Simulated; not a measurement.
# Sn2S6Li4, PBE: a self-consistent calculation at fixed positions

Program: an electronic-structure code (development build), plane waves with its own PAW datasets. The cell is a known structure type with other elements put in, at an estimated volume. It was generated, and needn't be a real material.

## Input

Lengths are in Å, energies in eV and positions fractional. Keys for the starting density, mixing and convergence are left out.

```yaml
crystal:
  lattice:
    - [0.0, 7.015661, 0.0]
    - [6.089115, -3.50783, 0.0]
    - [3.887056, 0.0, -6.479398]
  atoms:
    - { symbol: Sn, position: [0.15932, 0.4856, 0.8429] }
    - { symbol: Sn, position: [0.32628, 0.4856, 0.3429] }
    - { symbol: S, position: [0.18079, 0.20634, 0.7315] }
    - { symbol: S, position: [0.02555, 0.20634, 0.2315] }
    - { symbol: S, position: [0.53428, 0.86988, 0.7212] }
    - { symbol: S, position: [0.3356, 0.86988, 0.2212] }
    - { symbol: S, position: [0.85252, 0.53364, 0.7492] }
    - { symbol: S, position: [0.68112, 0.53364, 0.2492] }
    - { symbol: Li, position: [0.496, 0.122, 0.84] }
    - { symbol: Li, position: [0.626, 0.122, 0.34] }
    - { symbol: Li, position: [0.783, 0.744, 0.897] }
    - { symbol: Li, position: [0.961, 0.744, 0.397] }
kpoints:
  mp_grid: { grid: [3, 4, 3], shift: [0.5, 0.5, 0.5] }
magnetization:
  spin_polarized: false
scf:
  occupations: { method: fermi_dirac }
  lower_state_search: "off"
hamiltonian:
  pseudopotentials: { kind: paw }
  xc: pbe
basis:
  ecutwfc: 420
```

## Result

- Free energy: -18290.4828 eV per cell, -1524.2069 eV per atom (its zero depends on the PAW datasets)
- Energy extrapolated to zero smearing: -18290.4828 eV per cell
- Valence electrons: 76
- k-points at the start of the run: 18
- Spin: not polarised

Electrons near each atom are the smooth valence density's integral over a sphere (radii in Å: Sn 1.40, S 1.32, Li 1.40). The spheres may overlap, only waves up to 11 Å⁻¹ are summed, and the values aren't ionic charges.

| Atom | Electrons |
|---|---|
| Sn 1 | 12.27 |
| Sn 2 | 12.27 |
| S 3 | 5.29 |
| S 4 | 5.29 |
| S 5 | 5.33 |
| S 6 | 5.33 |
| S 7 | 5.36 |
| S 8 | 5.36 |
| Li 9 | 2.74 |
| Li 10 | 2.74 |
| Li 11 | 2.87 |
| Li 12 | 2.87 |

Long-wave Fourier components of the smooth valence density, as its integral over the cell times exp(-iG·r), in electrons:

| h k l | d, Å | Re | Im |
|---|---|---|---|
| 1 0 0 | 5.824 | -0.04 | -15.3 |
| 1 -1 0 | 5.824 | -0.04 | 15.3 |
| 0 1 0 | 5.222 | -19.3 | -0.56 |
| 1 0 1 | 5.123 | 3.93 | 7.90 |
| 1 -1 -1 | 5.123 | -3.93 | 7.90 |
| 1 -1 1 | 3.821 | -4.98 | -6.27 |
| 1 0 -1 | 3.821 | 4.98 | -6.27 |
| 0 1 2 | 3.749 | 7.16 | -13.6 |
| 1 -2 -1 | 3.513 | 6.82 | -22.1 |
| 1 1 1 | 3.513 | -6.82 | -22.1 |
| 2 -1 0 | 3.508 | 22.6 | 0.00 |
| 1 0 2 | 3.256 | 10.1 | 6.15 |
| 1 -1 -2 | 3.256 | 10.1 | -6.15 |
| 0 0 2 | 3.240 | -24.8 | 19.3 |

This state isn't known to be the ground state.
